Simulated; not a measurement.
# SnPd2Tb, r2SCAN: a self-consistent calculation at fixed positions

Program: an electronic-structure code (development build), plane waves with its own PAW datasets. The cell is strained, with displaced atoms. It was generated, and needn't be a real material.

## Input

Lengths are in Å, energies in eV and positions fractional. Keys for the starting density, mixing and convergence are left out.

```yaml
crystal:
  lattice:
    - [0.038734, 3.46943, 3.367969]
    - [3.358541, 0.025389, 3.381313]
    - [3.344107, 3.46834, 0.039824]
  atoms:
    - { symbol: Sn, position: [0.014657, 0.999633, 0.996686] }
    - { symbol: Pd, position: [0.253395, 0.278033, 0.225702] }
    - { symbol: Pd, position: [0.733073, 0.774439, 0.744802] }
    - { symbol: Tb, position: [0.490889, 0.489705, 0.493158] }
kpoints:
  mp_grid: { grid: [5, 5, 5], shift: [0.0, 0.0, 0.5] }
magnetization:
  spin_polarized: true
scf:
  occupations: { method: fermi_dirac }
hamiltonian:
  pseudopotentials: { kind: paw }
  xc: r2scan
basis:
  ecutwfc: 500
```

## Result

- Free energy: -29970.4016 eV per cell, -7492.6004 eV per atom (its zero depends on the PAW datasets)
- Energy extrapolated to zero smearing: -29970.3653 eV per cell
- Valence electrons: 69
- k-points at the start of the run: 63
- Spin: collinear
- Total spin moment of the cell: about 6.1 μB

Electrons near each atom are the smooth valence density's integral over a sphere (radii in Å: Sn 1.40, Pd 1.40, Tb 1.40). The spheres may overlap, only waves up to 11 Å⁻¹ are summed, and the values aren't ionic charges. The spin moments are the program's own, from other spheres that don't overlap.

| Atom | Electrons | Spin moment, μB |
|---|---|---|
| Sn 1 | 12.32 | -0.01 |
| Pd 2 | 17.37 | 0.01 |
| Pd 3 | 17.37 | 0.01 |
| Tb 4 | 16.81 | 6.01 |

Long-wave Fourier components of the smooth valence density, as its integral over the cell times exp(-iG·r), in electrons:

| h k l | d, Å | Re | Im |
|---|---|---|---|
| 1 1 1 | 3.943 | -3.19 | -2.97 |
| 0 1 0 | 3.904 | -4.05 | -0.83 |
| 1 0 0 | 3.882 | -5.55 | -1.76 |
| 0 0 1 | 3.881 | -2.09 | -0.22 |
| 1 0 1 | 3.456 | -3.87 | -2.88 |
| 1 1 0 | 3.354 | -3.87 | 3.83 |
| 0 1 1 | 3.332 | -3.97 | 3.38 |
| 2 1 1 | 2.416 | 34.6 | 1.28 |
| 1 1 2 | 2.407 | 34.6 | 2.82 |
| 0 1 -1 | 2.398 | 34.0 | -4.72 |
| 1 -1 0 | 2.390 | 34.1 | 3.20 |
| 1 2 1 | 2.383 | 33.8 | -1.94 |
| 1 0 -1 | 2.345 | 33.6 | -1.49 |
| 2 1 2 | 2.083 | -2.58 | -2.88 |

This state isn't known to be the ground state. An open f shell has many self-consistent states, and a run often ends in a higher one.
